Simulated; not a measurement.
# Ca2Ti2Si2O10, a composed functional +U: a self-consistent calculation at fixed positions

Program: an electronic-structure code (development build), plane waves with its own PAW datasets. The cell matches entry 9000513 of the Crystallography Open Database, at 1.001 times its volume per atom.

## Input

Lengths are in Å, energies in eV and positions fractional. Keys for the starting density, mixing and convergence are left out.

```yaml
crystal:
  lattice:
    - [-7.08542097, 0.0, 0.0]
    - [-1.31816039, -4.37799589, 3.02435337]
    - [-1.31816039, 4.37799589, 3.02435337]
  atoms:
    - { symbol: Ca, position: [0.75, 0.8309, 0.6691] }
    - { symbol: Ca, position: [0.25, 0.1691, 0.3309] }
    - { symbol: Ti, position: [0.5, 0.5, 0.0] }
    - { symbol: Ti, position: [0.0, 0.5, 0.0] }
    - { symbol: Si, position: [0.25, 0.8172, 0.6828] }
    - { symbol: Si, position: [0.75, 0.1828, 0.3172] }
    - { symbol: O, position: [0.25, 0.429, 0.071] }
    - { symbol: O, position: [0.75, 0.571, 0.929] }
    - { symbol: O, position: [0.0907, 0.1174, 0.7508] }
    - { symbol: O, position: [0.4093, 0.7492, 0.3826] }
    - { symbol: O, position: [0.9093, 0.8826, 0.2492] }
    - { symbol: O, position: [0.5907, 0.2508, 0.6174] }
    - { symbol: O, position: [0.6183, 0.1881, 0.1083] }
    - { symbol: O, position: [0.8817, 0.3917, 0.3119] }
    - { symbol: O, position: [0.3817, 0.8119, 0.8917] }
    - { symbol: O, position: [0.1183, 0.6083, 0.6881] }
kpoints:
  mp_grid: { grid: [3, 4, 4], shift: [0.5, 0.0, 0.0] }
magnetization:
  spin_polarized: false
scf:
  occupations: { method: cold, width: 0.2833 }
  lower_state_search: "off"
hamiltonian:
  pseudopotentials: { kind: paw }
  xc:
    exchange: { pbe: { weight: 1.0, kappa: 1.151, mu: 0.1727 } }
    correlation: lda
  hubbard:
    projectors: all-electron-ortho-atomic
    sites: [{ species: Ti, l: d, u_eff: 2.53 }]
basis:
  ecutwfc: 420
```

## Result

- Free energy: -15706.1938 eV per cell, -981.6371 eV per atom (its zero depends on the PAW datasets)
- Energy extrapolated to zero smearing: -15706.1938 eV per cell
- Valence electrons: 112
- k-points at the start of the run: 17
- Spin: not polarised

Electrons near each atom are the smooth valence density's integral over a sphere (radii in Å: Ca 1.40, Ti 1.40, Si 1.40, O 0.95). The spheres may overlap, only waves up to 11 Å⁻¹ are summed, and the values aren't ionic charges.

| Atom | Electrons |
|---|---|
| Ca 1 | 8.50 |
| Ca 2 | 8.50 |
| Ti 3 | 11.82 |
| Ti 4 | 11.82 |
| Si 5 | 7.04 |
| Si 6 | 7.04 |
| O 7 | 5.82 |
| O 8 | 5.82 |
| O 9 | 5.88 |
| O 10 | 5.88 |
| O 11 | 5.88 |
| O 12 | 5.88 |
| O 13 | 5.89 |
| O 14 | 5.89 |
| O 15 | 5.89 |
| O 16 | 5.89 |

Eigenvalues of the Hubbard occupation matrices (for one spin):

- Ti 3 3d: 0.13 0.17 0.19 0.27 0.32
- Ti 4 3d: 0.13 0.17 0.19 0.27 0.32

Long-wave Fourier components of the smooth valence density, as its integral over the cell times exp(-iG·r), in electrons:

| h k l | d, Å | Re | Im |
|---|---|---|---|
| 0 1 0 | 4.977 | -15.8 | 0.00 |
| 0 0 1 | 4.977 | 15.8 | 0.00 |
| 1 0 1 | 4.782 | -2.95 | 0.00 |
| 1 1 0 | 4.782 | -2.95 | 0.00 |
| 0 1 -1 | 4.378 | -10.0 | 0.00 |
| 1 -1 1 | 3.630 | 0.59 | 0.00 |
| 1 1 -1 | 3.630 | -0.59 | 0.00 |
| 1 -1 0 | 3.442 | -1.50 | 0.00 |
| 1 0 -1 | 3.442 | -1.50 | 0.00 |
| 2 0 1 | 3.253 | 27.9 | 0.00 |
| 2 1 0 | 3.253 | -27.9 | 0.00 |
| 2 0 0 | 3.248 | 0.64 | 0.00 |
| 0 1 1 | 3.024 | -29.6 | 0.00 |
| 2 1 1 | 2.854 | 7.25 | 0.00 |

This state isn't known to be the ground state.
